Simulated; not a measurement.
# TmBi2ClPt4, a composed functional: a self-consistent calculation at fixed positions

Program: an electronic-structure code (development build), plane waves with its own PAW datasets. The cell is a known structure type with other elements put in, at an estimated volume. It was generated, and needn't be a real material.

## Input

Lengths are in Å, energies in eV and positions fractional. Keys for the starting density, mixing and convergence are left out.

```yaml
crystal:
  lattice:
    - [4.103803, 0.0, 0.0]
    - [0.0, 4.103803, 0.0]
    - [0.0, 0.0, 9.732765]
  atoms:
    - { symbol: Tm, position: [0.0, 0.0, 0.0] }
    - { symbol: Bi, position: [0.5, 0.5, 0.7282] }
    - { symbol: Bi, position: [0.5, 0.5, 0.2718] }
    - { symbol: Cl, position: [0.0, 0.0, 0.5] }
    - { symbol: Pt, position: [0.5, 0.0, 0.853] }
    - { symbol: Pt, position: [0.0, 0.5, 0.853] }
    - { symbol: Pt, position: [0.5, 0.0, 0.147] }
    - { symbol: Pt, position: [0.0, 0.5, 0.147] }
kpoints:
  mp_grid: { grid: [5, 5, 2], shift: [0.5, 0.5, 0.5] }
magnetization:
  spin_polarized: false
scf:
  occupations: { method: cold, width: 0.0518 }
  lower_state_search: "off"
hamiltonian:
  pseudopotentials: { kind: paw }
  xc: { exchange: { b88: 0.27, rpbe: 0.73 }, correlation: lda }
basis:
  ecutwfc: 420
```

## Result

- Free energy: -89678.2669 eV per cell, -11209.7834 eV per atom (its zero depends on the PAW datasets)
- Energy extrapolated to zero smearing: -89678.2707 eV per cell
- Valence electrons: 132
- k-points at the start of the run: 6
- Spin: not polarised

Electrons near each atom are the smooth valence density's integral over a sphere (radii in Å: Tm 1.40, Bi 1.40, Cl 1.28, Pt 1.40). The spheres may overlap, only waves up to 11 Å⁻¹ are summed, and the values aren't ionic charges.

| Atom | Electrons |
|---|---|
| Tm 1 | 22.14 |
| Bi 2 | 13.60 |
| Bi 3 | 13.60 |
| Cl 4 | 6.19 |
| Pt 5 | 17.69 |
| Pt 6 | 17.69 |
| Pt 7 | 17.69 |
| Pt 8 | 17.69 |

Long-wave Fourier components of the smooth valence density, as its integral over the cell times exp(-iG·r), in electrons:

| h k l | d, Å | Re | Im |
|---|---|---|---|
| 0 0 1 | 9.733 | 52.7 | 0.00 |
| 0 0 2 | 4.866 | -12.8 | 0.00 |
| 0 1 0 | 4.104 | 2.89 | 0.00 |
| 1 0 0 | 4.104 | 2.89 | 0.00 |
| 0 1 1 | 3.781 | 15.8 | 0.00 |
| 0 1 -1 | 3.781 | 15.8 | 0.00 |
| 1 0 1 | 3.781 | 15.8 | 0.00 |
| 1 0 -1 | 3.781 | 15.8 | 0.00 |
| 0 0 3 | 3.244 | -24.3 | 0.00 |
| 0 1 2 | 3.137 | 36.0 | 0.00 |
| 0 1 -2 | 3.137 | 36.0 | 0.00 |
| 1 0 2 | 3.137 | 36.0 | 0.00 |
| 1 0 -2 | 3.137 | 36.0 | 0.00 |
| 1 1 0 | 2.902 | -8.19 | 0.00 |

This state isn't known to be the ground state.
